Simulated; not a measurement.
# Ca3Sr3La3, r2SCAN: a self-consistent calculation at fixed positions

Program: an electronic-structure code (development build), plane waves with its own PAW datasets. The cell is a known structure type with other elements put in, at an estimated volume. It was generated, and needn't be a real material.

## Input

Lengths are in Å, energies in eV and positions fractional. Keys for the starting density, mixing and convergence are left out.

```yaml
crystal:
  lattice:
    - [8.251249, 0.0, 0.0]
    - [-4.125625, 7.145793, 0.0]
    - [0.0, 0.0, 4.607757]
  atoms:
    - { symbol: Ca, position: [0.0, 0.0, 0.5] }
    - { symbol: Sr, position: [0.245, 0.0, 0.0] }
    - { symbol: Sr, position: [0.755, 0.755, 0.0] }
    - { symbol: Sr, position: [0.0, 0.245, 0.0] }
    - { symbol: Ca, position: [0.3333, 0.6667, 0.0] }
    - { symbol: Ca, position: [0.6667, 0.3333, 0.0] }
    - { symbol: La, position: [0.585, 0.0, 0.5] }
    - { symbol: La, position: [0.415, 0.415, 0.5] }
    - { symbol: La, position: [0.0, 0.585, 0.5] }
kpoints:
  mp_grid: { grid: [3, 3, 4], shift: [0.0, 0.0, 0.5] }
magnetization:
  spin_polarized: false
scf:
  occupations: { method: fermi_dirac }
  lower_state_search: "off"
hamiltonian:
  pseudopotentials: { kind: paw }
  xc: r2scan
basis:
  ecutwfc: 500
```

## Result

- Free energy: -34916.4445 eV per cell, -3879.6049 eV per atom (its zero depends on the PAW datasets)
- Energy extrapolated to zero smearing: -34916.1980 eV per cell
- Valence electrons: 93
- k-points at the start of the run: 8
- Spin: not polarised

Electrons near each atom are the smooth valence density's integral over a sphere (radii in Å: Ca 1.40, Sr 1.40, La 1.40). The spheres may overlap, only waves up to 11 Å⁻¹ are summed, and the values aren't ionic charges.

| Atom | Electrons |
|---|---|
| Ca 1 | 8.76 |
| Sr 2 | 8.26 |
| Sr 3 | 8.26 |
| Sr 4 | 8.26 |
| Ca 5 | 8.64 |
| Ca 6 | 8.64 |
| La 7 | 8.29 |
| La 8 | 8.29 |
| La 9 | 8.29 |

Long-wave Fourier components of the smooth valence density, as its integral over the cell times exp(-iG·r), in electrons:

| h k l | d, Å | Re | Im |
|---|---|---|---|
| 0 1 0 | 7.146 | 2.52 | 0.00 |
| 1 0 0 | 7.146 | 2.52 | 0.00 |
| 1 -1 0 | 7.146 | 2.51 | 0.00 |
| 0 0 1 | 4.608 | 7.33 | 0.00 |
| 1 1 0 | 4.126 | 7.44 | -0.54 |
| 2 -1 0 | 4.126 | 7.44 | 0.54 |
| 1 -2 0 | 4.126 | 7.44 | -0.54 |
| 0 1 1 | 3.873 | -2.90 | 0.00 |
| 0 1 -1 | 3.873 | -2.90 | 0.00 |
| 1 0 1 | 3.873 | -2.90 | 0.00 |
| 1 0 -1 | 3.873 | -2.90 | 0.00 |
| 1 -1 1 | 3.873 | -2.91 | 0.00 |
| 1 -1 -1 | 3.873 | -2.91 | 0.00 |
| 0 2 0 | 3.573 | 4.63 | 0.00 |

This state isn't known to be the ground state.
